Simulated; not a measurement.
# Ca2Sb2I2, PBE: a self-consistent calculation at fixed positions

Program: an electronic-structure code (development build), plane waves with its own PAW datasets. The cell is a known structure type with other elements put in, then strained and with its atoms displaced. It was generated, and needn't be a real material.

## Input

Lengths are in Å, energies in eV and positions fractional. Keys for the starting density, mixing and convergence are left out.

```yaml
crystal:
  lattice:
    - [4.921251, 0.090843, -0.084442]
    - [-2.381953, 4.30913, -0.024508]
    - [-0.154542, -0.141016, 9.061294]
  atoms:
    - { symbol: Ca, position: [0.934879, 0.955139, 0.012416] }
    - { symbol: Ca, position: [0.061298, 0.077194, 0.494236] }
    - { symbol: Sb, position: [0.325806, 0.709357, 0.716698] }
    - { symbol: Sb, position: [0.76184, 0.378869, 0.257912] }
    - { symbol: I, position: [0.304936, 0.714136, 0.245945] }
    - { symbol: I, position: [0.695933, 0.380339, 0.772077] }
kpoints:
  mp_grid: { grid: [4, 4, 2], shift: [0.0, 0.5, 0.0] }
magnetization:
  spin_polarized: false
scf:
  occupations: { method: fermi_dirac }
  lower_state_search: "off"
hamiltonian:
  pseudopotentials: { kind: paw }
  xc: pbe
basis:
  ecutwfc: 420
```

## Result

- Free energy: -31627.9367 eV per cell, -5271.3228 eV per atom (its zero depends on the PAW datasets)
- Energy extrapolated to zero smearing: -31627.8909 eV per cell
- Valence electrons: 84
- k-points at the start of the run: 16
- Spin: not polarised

Electrons near each atom are the smooth valence density's integral over a sphere (radii in Å: Ca 1.40, Sb 1.40, I 1.40). The spheres may overlap, only waves up to 11 Å⁻¹ are summed, and the values aren't ionic charges.

| Atom | Electrons |
|---|---|
| Ca 1 | 8.32 |
| Ca 2 | 8.34 |
| Sb 3 | 13.16 |
| Sb 4 | 13.40 |
| I 5 | 15.32 |
| I 6 | 15.14 |

Long-wave Fourier components of the smooth valence density, as its integral over the cell times exp(-iG·r), in electrons:

| h k l | d, Å | Re | Im |
|---|---|---|---|
| 0 0 1 | 9.054 | -1.06 | -1.45 |
| 0 0 2 | 4.527 | -33.6 | -1.24 |
| 0 1 0 | 4.351 | -10.4 | 5.59 |
| 1 0 0 | 4.348 | 0.04 | 1.54 |
| 1 -1 0 | 4.217 | -18.7 | -3.22 |
| 1 0 -1 | 3.989 | 2.76 | 14.4 |
| 0 1 -1 | 3.968 | -2.43 | 4.14 |
| 0 1 1 | 3.877 | 2.68 | 0.67 |
| 1 0 1 | 3.853 | -2.34 | 1.78 |
| 1 -1 -1 | 3.843 | -2.45 | -7.15 |
| 1 -1 1 | 3.802 | 4.54 | 2.48 |
| 1 0 -2 | 3.208 | 28.0 | -1.79 |
| 0 1 -2 | 3.185 | 22.0 | -4.04 |
| 1 -1 -2 | 3.107 | 30.8 | 4.40 |

This state isn't known to be the ground state.
